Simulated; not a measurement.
# Cs2Ho2Se4, r2SCAN: a self-consistent calculation at fixed positions

Program: an electronic-structure code (development build), plane waves with its own PAW datasets. The cell is a known structure type with other elements put in, at an estimated volume. It was generated, and needn't be a real material.

## Input

Lengths are in Å, energies in eV and positions fractional. Keys for the starting density, mixing and convergence are left out.

```yaml
crystal:
  lattice:
    - [2.074447, 3.593044, 0.0]
    - [-2.074447, 3.593044, 0.0]
    - [0.0, 0.0, 16.488105]
  atoms:
    - { symbol: Cs, position: [0.3333, 0.3334, 0.25] }
    - { symbol: Cs, position: [0.6666, 0.6667, 0.75] }
    - { symbol: Ho, position: [0.0, 0.0, 0.0] }
    - { symbol: Ho, position: [0.0, 0.0, 0.5] }
    - { symbol: Se, position: [0.3333, 0.3334, 0.59251] }
    - { symbol: Se, position: [0.6666, 0.6667, 0.09251] }
    - { symbol: Se, position: [0.3333, 0.3334, 0.90749] }
    - { symbol: Se, position: [0.6667, 0.6667, 0.40749] }
kpoints:
  mp_grid: { grid: [5, 5, 2], shift: [0.0, 0.0, 0.0] }
magnetization:
  spin_polarized: false
scf:
  occupations: { method: fermi_dirac }
  lower_state_search: standard
hamiltonian:
  pseudopotentials: { kind: paw }
  xc: r2scan
basis:
  ecutwfc: 500
```

## Result

- Free energy: -55955.1578 eV per cell, -6994.3947 eV per atom (its zero depends on the PAW datasets)
- Energy extrapolated to zero smearing: -55954.8106 eV per cell
- Valence electrons: 124
- k-points at the start of the run: 26
- Spin: not polarised

Electrons near each atom are the smooth valence density's integral over a sphere (radii in Å: Cs 1.40, Ho 1.40, Se 1.40). The spheres may overlap, only waves up to 11 Å⁻¹ are summed, and the values aren't ionic charges.

| Atom | Electrons |
|---|---|
| Cs 1 | 6.69 |
| Cs 2 | 6.69 |
| Ho 3 | 18.84 |
| Ho 4 | 18.84 |
| Se 5 | 15.16 |
| Se 6 | 15.16 |
| Se 7 | 15.16 |
| Se 8 | 15.16 |

Long-wave Fourier components of the smooth valence density, as its integral over the cell times exp(-iG·r), in electrons:

| h k l | d, Å | Re | Im |
|---|---|---|---|
| 0 0 2 | 8.244 | 48.0 | 0.00 |
| 0 0 4 | 4.122 | 5.96 | 0.00 |
| 0 1 0 | 3.593 | 1.47 | 0.01 |
| 1 0 0 | 3.593 | 1.48 | -0.01 |
| 1 1 0 | 3.593 | 1.49 | 0.00 |
| 0 1 1 | 3.511 | 16.1 | -0.01 |
| 0 1 -1 | 3.511 | -16.1 | 0.01 |
| 1 0 1 | 3.511 | 16.1 | 0.00 |
| 1 0 -1 | 3.511 | -16.1 | 0.00 |
| 1 1 1 | 3.511 | -16.1 | 0.00 |
| 1 1 -1 | 3.511 | 16.1 | -0.01 |
| 0 1 2 | 3.294 | 23.0 | 0.00 |
| 0 1 -2 | 3.294 | 23.0 | 0.00 |
| 1 0 2 | 3.294 | 23.0 | 0.01 |

This state isn't known to be the ground state.
